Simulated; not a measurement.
# Y2O2Cl2, PBE: a self-consistent calculation at fixed positions

Program: an electronic-structure code (development build), plane waves with its own PAW datasets. The cell matches entry 9009190 of the Crystallography Open Database, at 1.005 times its volume per atom.

## Input

Lengths are in Å, energies in eV and positions fractional. Keys for the starting density, mixing and convergence are left out.

```yaml
crystal:
  lattice:
    - [3.909531, 0.0, 0.0]
    - [0.0, 3.909531, 0.0]
    - [0.0, 0.0, 6.608039]
  atoms:
    - { symbol: "Y", position: [0.0, 0.5, 0.18] }
    - { symbol: "Y", position: [0.5, 0.0, 0.82] }
    - { symbol: O, position: [0.0, 0.0, 0.0] }
    - { symbol: O, position: [0.5, 0.5, 0.0] }
    - { symbol: Cl, position: [0.0, 0.5, 0.64] }
    - { symbol: Cl, position: [0.5, 0.0, 0.36] }
kpoints:
  mp_grid: { grid: [5, 5, 3], shift: [0.5, 0.5, 0.0] }
magnetization:
  spin_polarized: false
scf:
  occupations: { method: fermi_dirac, width: 0.0826 }
  lower_state_search: "off"
hamiltonian:
  pseudopotentials: { kind: paw }
  xc: pbe
basis:
  ecutwfc: 420
```

## Result

- Free energy: -11004.4772 eV per cell, -1834.0795 eV per atom (its zero depends on the PAW datasets)
- Energy extrapolated to zero smearing: -11004.4772 eV per cell
- Valence electrons: 48
- k-points at the start of the run: 12
- Spin: not polarised

Electrons near each atom are the smooth valence density's integral over a sphere (radii in Å: Y 1.40, O 0.95, Cl 1.28). The spheres may overlap, only waves up to 11 Å⁻¹ are summed, and the values aren't ionic charges.

| Atom | Electrons |
|---|---|
| Y 1 | 8.90 |
| Y 2 | 8.90 |
| O 3 | 5.73 |
| O 4 | 5.73 |
| Cl 5 | 6.28 |
| Cl 6 | 6.28 |

Long-wave Fourier components of the smooth valence density, as its integral over the cell times exp(-iG·r), in electrons:

| h k l | d, Å | Re | Im |
|---|---|---|---|
| 0 0 1 | 6.608 | 11.5 | 0.00 |
| 0 1 1 | 3.365 | 0.00 | 4.36 |
| 0 1 -1 | 3.365 | 0.00 | -4.36 |
| 1 0 1 | 3.365 | 0.00 | -4.36 |
| 1 0 -1 | 3.365 | 0.00 | 4.36 |
| 0 0 2 | 3.304 | 0.92 | 0.00 |
| 1 1 0 | 2.764 | -7.12 | 0.00 |
| 1 -1 0 | 2.764 | -7.12 | 0.00 |
| 1 1 1 | 2.550 | 7.89 | 0.00 |
| 1 1 -1 | 2.550 | 7.89 | 0.00 |
| 1 -1 1 | 2.550 | 7.89 | 0.00 |
| 1 -1 -1 | 2.550 | 7.89 | 0.00 |
| 0 1 2 | 2.523 | 0.00 | 11.7 |
| 0 1 -2 | 2.523 | 0.00 | -11.7 |

This state isn't known to be the ground state.
